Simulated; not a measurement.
# Au2InNd, r2SCAN: a self-consistent calculation at fixed positions

Program: an electronic-structure code (development build), plane waves with its own PAW datasets. The cell is disordered. It was generated, and needn't be a real material.

## Input

Lengths are in Å, energies in eV and positions fractional. Keys for the starting density, mixing and convergence are left out.

```yaml
crystal:
  lattice:
    - [3.86545, -0.2357, -2.802841]
    - [-0.395656, 5.266115, 0.356122]
    - [0.97928, 0.214375, 4.183548]
  atoms:
    - { symbol: Au, position: [0.223107, 0.240609, 0.06287] }
    - { symbol: Au, position: [0.638697, 0.337664, 0.726614] }
    - { symbol: In, position: [0.070824, 0.494303, 0.461273] }
    - { symbol: Nd, position: [0.549903, 0.8013, 0.049582] }
kpoints:
  mp_grid: { grid: [4, 4, 5], shift: [0.5, 0.5, 0.5] }
magnetization:
  spin_polarized: false
scf:
  occupations: { method: fermi_dirac }
  lower_state_search: standard
hamiltonian:
  pseudopotentials: { kind: paw }
  xc: r2scan
basis:
  ecutwfc: 500
```

## Result

- Free energy: -39282.5313 eV per cell, -9820.6328 eV per atom (its zero depends on the PAW datasets)
- Energy extrapolated to zero smearing: -39282.3221 eV per cell
- Valence electrons: 65
- k-points at the start of the run: 40
- Spin: not polarised

Electrons near each atom are the smooth valence density's integral over a sphere (radii in Å: Au 1.40, In 1.40, Nd 1.40). The spheres may overlap, only waves up to 11 Å⁻¹ are summed, and the values aren't ionic charges.

| Atom | Electrons |
|---|---|
| Au 1 | 18.02 |
| Au 2 | 17.99 |
| In 3 | 11.71 |
| Nd 4 | 11.51 |

Long-wave Fourier components of the smooth valence density, as the integral over the cell of the density times exp(-iG·r), in electrons:

| h k l | d, Å | Re | Im |
|---|---|---|---|
| 0 1 0 | 5.229 | -14.8 | -20.2 |
| 1 0 0 | 4.372 | -7.16 | -4.67 |
| 0 0 1 | 3.960 | 10.3 | 3.72 |
| 1 0 -1 | 3.722 | 3.93 | 1.32 |
| 1 -1 0 | 3.574 | 1.36 | 0.50 |
| 1 -1 -1 | 3.263 | 3.67 | 13.2 |
| 0 1 1 | 3.226 | 19.3 | -8.78 |
| 1 1 0 | 3.171 | -11.1 | -3.42 |
| 0 1 -1 | 3.092 | 3.70 | 2.02 |
| 1 1 -1 | 2.845 | -5.33 | -27.9 |
| 0 2 0 | 2.614 | -12.4 | 11.4 |
| 1 0 1 | 2.500 | -18.9 | -12.4 |
| 1 -2 0 | 2.374 | 17.8 | 9.74 |
| 2 0 -1 | 2.324 | -13.1 | 0.66 |

This state isn't known to be the ground state. Spin polarisation was switched off, and a magnetic state may lie much lower.
